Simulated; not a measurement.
# Ba2F2Zn2Sn2, PBE: a self-consistent calculation at fixed positions

Program: an electronic-structure code (development build), plane waves with its own PAW datasets. The cell is a known structure type with other elements put in, at an estimated volume. It was generated, and needn't be a real material.

## Input

Lengths are in Å, energies in eV and positions fractional. Keys for the starting density, mixing and convergence are left out.

```yaml
crystal:
  lattice:
    - [4.24466, 0.0, 0.0]
    - [0.0, 4.24466, 0.0]
    - [0.0, 0.0, 9.487754]
  atoms:
    - { symbol: Ba, position: [0.25, 0.25, 0.3424] }
    - { symbol: Ba, position: [0.75, 0.75, 0.6576] }
    - { symbol: F, position: [0.25, 0.75, 0.5] }
    - { symbol: F, position: [0.75, 0.25, 0.5] }
    - { symbol: Zn, position: [0.25, 0.75, 0.0] }
    - { symbol: Zn, position: [0.75, 0.25, 0.0] }
    - { symbol: Sn, position: [0.75, 0.75, 0.1642] }
    - { symbol: Sn, position: [0.25, 0.25, 0.8358] }
kpoints:
  mp_grid: { grid: [4, 4, 2], shift: [0.0, 0.0, 0.0] }
magnetization:
  spin_polarized: false
scf:
  occupations: { method: fermi_dirac }
  lower_state_search: "off"
hamiltonian:
  pseudopotentials: { kind: paw }
  xc: pbe
basis:
  ecutwfc: 420
```

## Result

- Free energy: -32208.9741 eV per cell, -4026.1218 eV per atom (its zero depends on the PAW datasets)
- Energy extrapolated to zero smearing: -32208.9298 eV per cell
- Valence electrons: 86
- k-points at the start of the run: 12
- Spin: not polarised

Electrons near each atom are the smooth valence density's integral over a sphere (radii in Å: Ba 1.40, F 0.96, Zn 1.40, Sn 1.40). The spheres may overlap, only waves up to 11 Å⁻¹ are summed, and the values aren't ionic charges.

| Atom | Electrons |
|---|---|
| Ba 1 | 7.42 |
| Ba 2 | 7.42 |
| F 3 | 6.72 |
| F 4 | 6.72 |
| Zn 5 | 11.42 |
| Zn 6 | 11.42 |
| Sn 7 | 12.50 |
| Sn 8 | 12.50 |

Long-wave Fourier components of the smooth valence density, as its integral over the cell times exp(-iG·r), in electrons:

| h k l | d, Å | Re | Im |
|---|---|---|---|
| 0 0 1 | 9.488 | 13.1 | 0.00 |
| 0 0 2 | 4.744 | 17.8 | 0.00 |
| 0 1 1 | 3.875 | 8.57 | 0.00 |
| 0 1 -1 | 3.875 | -8.57 | 0.00 |
| 1 0 1 | 3.875 | 8.57 | 0.00 |
| 1 0 -1 | 3.875 | -8.57 | 0.00 |
| 0 1 2 | 3.163 | 22.0 | 0.00 |
| 0 1 -2 | 3.163 | -22.0 | 0.00 |
| 1 0 2 | 3.163 | 22.0 | 0.00 |
| 1 0 -2 | 3.163 | -22.0 | 0.00 |
| 0 0 3 | 3.163 | -3.69 | 0.00 |
| 1 1 0 | 3.001 | 4.72 | 0.00 |
| 1 -1 0 | 3.001 | -4.72 | 0.00 |
| 1 1 1 | 2.862 | 1.08 | 0.00 |

This state isn't known to be the ground state.
